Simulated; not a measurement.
# Mo2Ta2Ga2, r2SCAN with spin-orbit coupling: a self-consistent calculation at fixed positions

Program: an electronic-structure code (development build), plane waves with its own PAW datasets. The cell is a known structure type with other elements put in, at an estimated volume. It was generated, and needn't be a real material.

## Input

Lengths are in Å, energies in eV and positions fractional. Keys for the starting density, mixing and convergence are left out.

```yaml
crystal:
  lattice:
    - [3.571989, 0.0, 0.0]
    - [1.785995, -7.776194, 0.0]
    - [0.0, 0.0, -3.449661]
  atoms:
    - { symbol: Mo, position: [0.0891, 0.8218, 0.75] }
    - { symbol: Mo, position: [0.9109, 0.1782, 0.25] }
    - { symbol: Ta, position: [0.304, 0.392, 0.75] }
    - { symbol: Ta, position: [0.696, 0.608, 0.25] }
    - { symbol: Ga, position: [0.465, 0.07, 0.75] }
    - { symbol: Ga, position: [0.535, 0.93, 0.25] }
kpoints:
  mp_grid: { grid: [5, 3, 5], shift: [0.0, 0.5, 0.0] }
magnetization:
  noncollinear: true
  spin_orbit: true
scf:
  occupations: { method: fermi_dirac }
hamiltonian:
  pseudopotentials: { kind: paw_fr }
  xc: r2scan
basis:
  ecutwfc: 500
```

## Result

- Free energy: -37338.0091 eV per cell, -6223.0015 eV per atom (its zero depends on the PAW datasets)
- Energy extrapolated to zero smearing: -37337.9826 eV per cell
- Valence electrons: 80
- k-points at the start of the run: 24
- Spin: spinor wavefunctions, with every site's spin moment under 0.01 μB

Electrons near each atom are the smooth valence density's integral over a sphere (radii in Å: Mo 1.40, Ta 1.40, Ga 1.40). The spheres may overlap, only waves up to 11 Å⁻¹ are summed, and the values aren't ionic charges.

| Atom | Electrons |
|---|---|
| Mo 1 | 12.75 |
| Mo 2 | 12.75 |
| Ta 3 | 11.11 |
| Ta 4 | 11.11 |
| Ga 5 | 13.52 |
| Ga 6 | 13.52 |

Long-wave Fourier components of the smooth valence density, as its integral over the cell times exp(-iG·r), in electrons:

| h k l | d, Å | Re | Im |
|---|---|---|---|
| 0 1 0 | 7.776 | 15.0 | 0.00 |
| 0 2 0 | 3.888 | 4.75 | 0.00 |
| 1 1 0 | 3.481 | -9.23 | 0.00 |
| 1 0 0 | 3.481 | -9.23 | 0.00 |
| 0 1 1 | 3.153 | 2.06 | 0.00 |
| 0 1 -1 | 3.153 | -2.06 | 0.00 |
| 1 2 0 | 2.941 | -5.09 | 0.00 |
| 1 -1 0 | 2.941 | -5.09 | 0.00 |
| 0 3 0 | 2.592 | -3.53 | 0.00 |
| 0 2 1 | 2.580 | -7.64 | 0.00 |
| 0 2 -1 | 2.580 | 7.64 | 0.00 |
| 1 0 1 | 2.450 | 19.1 | 0.00 |
| 1 0 -1 | 2.450 | -19.1 | 0.00 |
| 1 1 1 | 2.450 | -19.1 | 0.00 |

This state isn't known to be the ground state.
